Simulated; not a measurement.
# AgTl3Pd2Sr2, PBE: a self-consistent calculation at fixed positions

Program: an electronic-structure code (development build), plane waves with its own PAW datasets. The cell is a crystal's, with a point defect. It was generated, and needn't be a real material.

## Input

Lengths are in Å, energies in eV and positions fractional. Keys for the starting density, mixing and convergence are left out.

```yaml
crystal:
  lattice:
    - [4.439643, 0.012942, -0.037066]
    - [2.203978, -5.506641, -0.009731]
    - [0.067174, 0.013031, -8.09311]
  atoms:
    - { symbol: Ag, position: [0.146849, 0.715431, 0.456675] }
    - { symbol: Tl, position: [0.85941, 0.298516, 0.947003] }
    - { symbol: Tl, position: [0.862078, 0.299802, 0.552579] }
    - { symbol: Tl, position: [0.146586, 0.70301, 0.03316] }
    - { symbol: Pd, position: [0.309002, 0.428911, 0.754496], spin: 1, spin_axis: [0.35033, -0.66985, -0.65465] }
    - { symbol: Pd, position: [0.706461, 0.559629, 0.244836], spin: 1, spin_axis: [-0.6912, 0.70029, -0.17842] }
    - { symbol: Sr, position: [0.460065, 0.118126, 0.260035] }
    - { symbol: Sr, position: [0.557833, 0.864752, 0.751744] }
kpoints:
  mp_grid: { grid: [4, 3, 3], shift: [0.5, 0.5, 0.5] }
magnetization:
  noncollinear: true
  spin_orbit: false
scf:
  occupations: { method: fermi_dirac }
hamiltonian:
  pseudopotentials: { kind: paw }
  xc: pbe
basis:
  ecutwfc: 420
```

## Result

- Free energy: -62960.1157 eV per cell, -7870.0145 eV per atom (its zero depends on the PAW datasets)
- Energy extrapolated to zero smearing: -62960.0558 eV per cell
- Valence electrons: 114
- k-points at the start of the run: 18
- Spin: spinor wavefunctions, with every site's spin moment under 0.01 μB

Electrons near each atom are the smooth valence density's integral over a sphere (radii in Å: Ag 1.40, Tl 1.40, Pd 1.40, Sr 1.40). The spheres may overlap, only waves up to 11 Å⁻¹ are summed, and the values aren't ionic charges.

| Atom | Electrons |
|---|---|
| Ag 1 | 17.99 |
| Tl 2 | 11.40 |
| Tl 3 | 11.36 |
| Tl 4 | 11.39 |
| Pd 5 | 17.36 |
| Pd 6 | 17.25 |
| Sr 7 | 8.03 |
| Sr 8 | 8.06 |

Long-wave Fourier components of the smooth valence density, as its integral over the cell times exp(-iG·r), in electrons:

| h k l | d, Å | Re | Im |
|---|---|---|---|
| 0 0 1 | 8.092 | -5.16 | 0.43 |
| 0 1 0 | 5.513 | -31.4 | 5.82 |
| 0 1 -1 | 4.563 | -14.8 | -4.96 |
| 0 1 1 | 4.550 | 13.8 | -5.94 |
| 1 0 0 | 4.126 | 5.45 | -4.26 |
| 1 1 0 | 4.110 | 11.4 | 3.60 |
| 0 0 2 | 4.046 | -5.23 | 4.99 |
| 1 0 1 | 3.701 | 9.91 | 3.82 |
| 1 1 1 | 3.686 | -16.3 | -4.33 |
| 1 0 -1 | 3.651 | -16.8 | 5.73 |
| 1 1 -1 | 3.643 | 8.63 | -3.74 |
| 0 1 -2 | 3.267 | 10.5 | 6.81 |
| 0 1 2 | 3.257 | 4.84 | 6.95 |
| 1 0 2 | 2.913 | 36.8 | -4.51 |

This state isn't known to be the ground state.
